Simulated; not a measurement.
# B4COBr6, PBE with spin-orbit coupling: a self-consistent calculation at fixed positions

Program: an electronic-structure code (development build), plane waves with its own PAW datasets. The cell is a known structure type with other elements put in, then strained and with its atoms displaced. It was generated, and needn't be a real material.

## Input

Lengths are in Å, energies in eV and positions fractional. Keys for the starting density, mixing and convergence are left out.

```yaml
crystal:
  lattice:
    - [5.725436, 3.312414, 2.631802]
    - [-5.798806, 3.411431, 2.667525]
    - [0.049066, -6.817173, 2.768459]
  atoms:
    - { symbol: B, position: [0.302852, 0.304817, 0.300737] }
    - { symbol: B, position: [0.313279, 0.317212, 0.062328] }
    - { symbol: B, position: [0.066744, 0.310437, 0.31113] }
    - { symbol: B, position: [0.318991, 0.068033, 0.319942] }
    - { symbol: C, position: [0.499148, 0.508258, 0.506164] }
    - { symbol: O, position: [0.650941, 0.644532, 0.643604] }
    - { symbol: Br, position: [0.124513, 0.119799, 0.798016] }
    - { symbol: Br, position: [0.796414, 0.118028, 0.121984] }
    - { symbol: Br, position: [0.120245, 0.802955, 0.127514] }
    - { symbol: Br, position: [0.53393, 0.539144, 0.080772] }
    - { symbol: Br, position: [0.083339, 0.538179, 0.540688] }
    - { symbol: Br, position: [0.534011, 0.084804, 0.532485] }
kpoints:
  mp_grid: { grid: [3, 3, 3], shift: [0.5, 0.0, 0.0] }
magnetization:
  noncollinear: true
  spin_orbit: true
scf:
  occupations: { method: fermi_dirac, width: 0.0423 }
hamiltonian:
  pseudopotentials: { kind: paw_fr }
  xc: pbe
basis:
  ecutwfc: 420
```

## Result

- Free energy: -18144.5514 eV per cell, -1512.0460 eV per atom (its zero depends on the PAW datasets)
- Energy extrapolated to zero smearing: -18144.5514 eV per cell
- Valence electrons: 64
- k-points at the start of the run: 14
- Spin: spinor wavefunctions, with every site's spin moment under 0.01 μB

Electrons near each atom are the smooth valence density's integral over a sphere (radii in Å: B 1.15, C 1.06, O 0.95, Br 1.40). The spheres may overlap, only waves up to 11 Å⁻¹ are summed, and the values aren't ionic charges.

| Atom | Electrons |
|---|---|
| B 1 | 3.41 |
| B 2 | 3.21 |
| B 3 | 3.18 |
| B 4 | 3.29 |
| C 5 | 4.84 |
| O 6 | 5.95 |
| Br 7 | 6.28 |
| Br 8 | 6.28 |
| Br 9 | 6.28 |
| Br 10 | 6.28 |
| Br 11 | 6.21 |
| Br 12 | 6.32 |

Long-wave Fourier components of the smooth valence density, as its integral over the cell times exp(-iG·r), in electrons:

| h k l | d, Å | Re | Im |
|---|---|---|---|
| 0 0 1 | 6.394 | -3.67 | -6.17 |
| 0 1 0 | 6.285 | -3.28 | -5.85 |
| 1 0 0 | 6.216 | -3.52 | -6.25 |
| 0 1 -1 | 5.890 | 9.15 | 0.42 |
| 1 0 -1 | 5.803 | 9.01 | -0.06 |
| 1 -1 0 | 5.761 | 9.48 | -0.19 |
| 1 -1 1 | 4.292 | 6.52 | 4.55 |
| 1 -1 -1 | 4.268 | 5.98 | -3.71 |
| 1 1 -1 | 4.259 | 5.91 | 4.30 |
| 0 1 1 | 3.760 | 1.16 | -1.71 |
| 1 0 1 | 3.753 | 1.05 | -1.02 |
| 1 1 0 | 3.720 | 0.91 | -1.06 |
| 0 1 -2 | 3.508 | -14.3 | -2.46 |
| 1 0 -2 | 3.483 | -14.5 | -1.41 |

This state isn't known to be the ground state.
